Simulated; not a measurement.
# Ag2GeSiCa, r2SCAN0: a self-consistent calculation at fixed positions

Program: an electronic-structure code (development build), plane waves with its own PAW datasets. The cell is a crystal's, with a point defect. It was generated, and needn't be a real material.

## Input

Lengths are in Å, energies in eV and positions fractional. Keys for the starting density, mixing and convergence are left out.

```yaml
crystal:
  lattice:
    - [0.090551, 3.989017, -0.015889]
    - [4.417461, 0.090551, -0.058756]
    - [2.328163, 2.059838, -5.29442]
  atoms:
    - { symbol: Ag, position: [0.756279, 0.263683, 0.47684] }
    - { symbol: Ag, position: [0.224113, 0.703113, 0.510359] }
    - { symbol: Ge, position: [0.344021, 0.402489, 0.241349] }
    - { symbol: Si, position: [0.578624, 0.660319, 0.759031] }
    - { symbol: Ca, position: [0.964006, 0.969484, 0.007019] }
kpoints:
  mp_grid: { grid: [3, 3, 2], shift: [0, 0, 0] }
magnetization:
  spin_polarized: false
scf:
  occupations: { method: fermi_dirac, width: 0.0531 }
hamiltonian:
  pseudopotentials: { kind: paw }
  xc: r2scan0
basis:
  ecutwfc: 500
```

## Result

The hybrid ran on the mesh above. Its free energy and density were then corrected to a 5×5×4 mesh, by adding the change that an r2SCAN run showed between the two meshes.

- Free energy: -21969.1983 eV per cell, -4393.8397 eV per atom (its zero depends on the PAW datasets)
- Valence electrons: 66
- k-points at the start of the run: 10
- Spin: not polarised

Electrons near each atom are the smooth valence density's integral over a sphere (radii in Å: Ag 1.40, Ge 1.40, Si 1.40, Ca 1.40). The spheres may overlap, only waves up to 11 Å⁻¹ are summed, and the values aren't ionic charges.

| Atom | Electrons |
|---|---|
| Ag 1 | 18.50 |
| Ag 2 | 18.46 |
| Ge 3 | 13.41 |
| Si 4 | 3.48 |
| Ca 5 | 8.41 |

Long-wave Fourier components of the smooth valence density, as its integral over the cell times exp(-iG·r), in electrons:

| h k l | d, Å | Re | Im |
|---|---|---|---|
| 0 0 1 | 5.255 | -24.0 | -11.2 |
| 0 1 1 | 4.109 | 0.61 | 9.28 |
| 0 1 0 | 4.030 | -9.13 | -4.01 |
| 1 0 1 | 3.736 | -3.66 | 5.23 |
| 1 0 0 | 3.719 | 1.72 | -6.50 |
| 1 1 1 | 3.023 | -8.50 | -2.32 |
| 1 -1 0 | 2.897 | -9.50 | 5.14 |
| 0 1 2 | 2.781 | 13.0 | 6.02 |
| 0 1 -1 | 2.708 | 17.2 | -5.67 |
| 1 1 2 | 2.648 | 28.0 | -1.07 |
| 1 0 2 | 2.641 | 7.10 | 7.89 |
| 0 0 2 | 2.628 | 17.4 | 0.45 |
| 1 0 -1 | 2.623 | 7.43 | -3.56 |
| 1 1 0 | 2.594 | 25.5 | 13.7 |

This state isn't known to be the ground state.
